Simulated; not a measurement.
# ZrOs3, HSE06: a self-consistent calculation at fixed positions

Program: an electronic-structure code (development build), plane waves with its own PAW datasets. The cell is a known structure type with other elements put in, at an estimated volume. It was generated, and needn't be a real material.

## Input

Lengths are in Å, energies in eV and positions fractional. Keys for the starting density, mixing and convergence are left out.

```yaml
crystal:
  lattice:
    - [3.96072949, 0.0, 0.0]
    - [0.0, 3.96072949, 0.0]
    - [0.0, 0.0, 3.96072949]
  atoms:
    - { symbol: Zr, position: [0.0, 0.0, 0.0] }
    - { symbol: Os, position: [0.0, 0.5, 0.5], spin: 2.0 }
    - { symbol: Os, position: [0.5, 0.0, 0.5], spin: -2.0 }
    - { symbol: Os, position: [0.5, 0.5, 0.0], spin: 2.0 }
kpoints:
  mp_grid: { grid: [5, 5, 5], shift: [0, 0, 0] }
magnetization:
  spin_polarized: true
scf:
  occupations: { method: fermi_dirac }
hamiltonian:
  pseudopotentials: { kind: paw }
  xc: hse06
basis:
  ecutwfc: 420
```

## Result

- Free energy: -38343.6648 eV per cell, -9585.9162 eV per atom (its zero depends on the PAW datasets)
- Energy extrapolated to zero smearing: -38343.6031 eV per cell
- Valence electrons: 60
- k-points at the start of the run: 18
- Spin: collinear
- Total spin moment of the cell: about 0.2 μB

Electrons near each atom are the smooth valence density's integral over a sphere (radii in Å: Zr 1.40, Os 1.40). The spheres may overlap, only waves up to 11 Å⁻¹ are summed, and the values aren't ionic charges. The spin moments are the program's own, from other spheres that don't overlap.

| Atom | Electrons | Spin moment, μB |
|---|---|---|
| Zr 1 | 10.43 | 0.00 |
| Os 2 | 15.02 | 0.04 |
| Os 3 | 15.02 | 0.04 |
| Os 4 | 15.02 | 0.04 |

Long-wave Fourier components of the smooth valence density, as its integral over the cell times exp(-iG·r), in electrons:

| h k l | d, Å | Re | Im |
|---|---|---|---|
| 0 0 1 | 3.961 | -3.60 | 0.00 |
| 0 1 0 | 3.961 | -3.60 | 0.00 |
| 1 0 0 | 3.961 | -3.60 | 0.00 |
| 0 1 1 | 2.801 | -3.01 | 0.00 |
| 0 1 -1 | 2.801 | -3.01 | 0.00 |
| 1 0 1 | 2.801 | -3.01 | 0.00 |
| 1 0 -1 | 2.801 | -3.01 | 0.00 |
| 1 1 0 | 2.801 | -3.01 | 0.00 |
| 1 -1 0 | 2.801 | -3.01 | 0.00 |
| 1 1 1 | 2.287 | 23.1 | 0.00 |
| 1 1 -1 | 2.287 | 23.1 | 0.00 |
| 1 -1 1 | 2.287 | 23.1 | 0.00 |
| 1 -1 -1 | 2.287 | 23.1 | 0.00 |
| 0 0 2 | 1.980 | 17.9 | 0.00 |

This state isn't known to be the ground state.
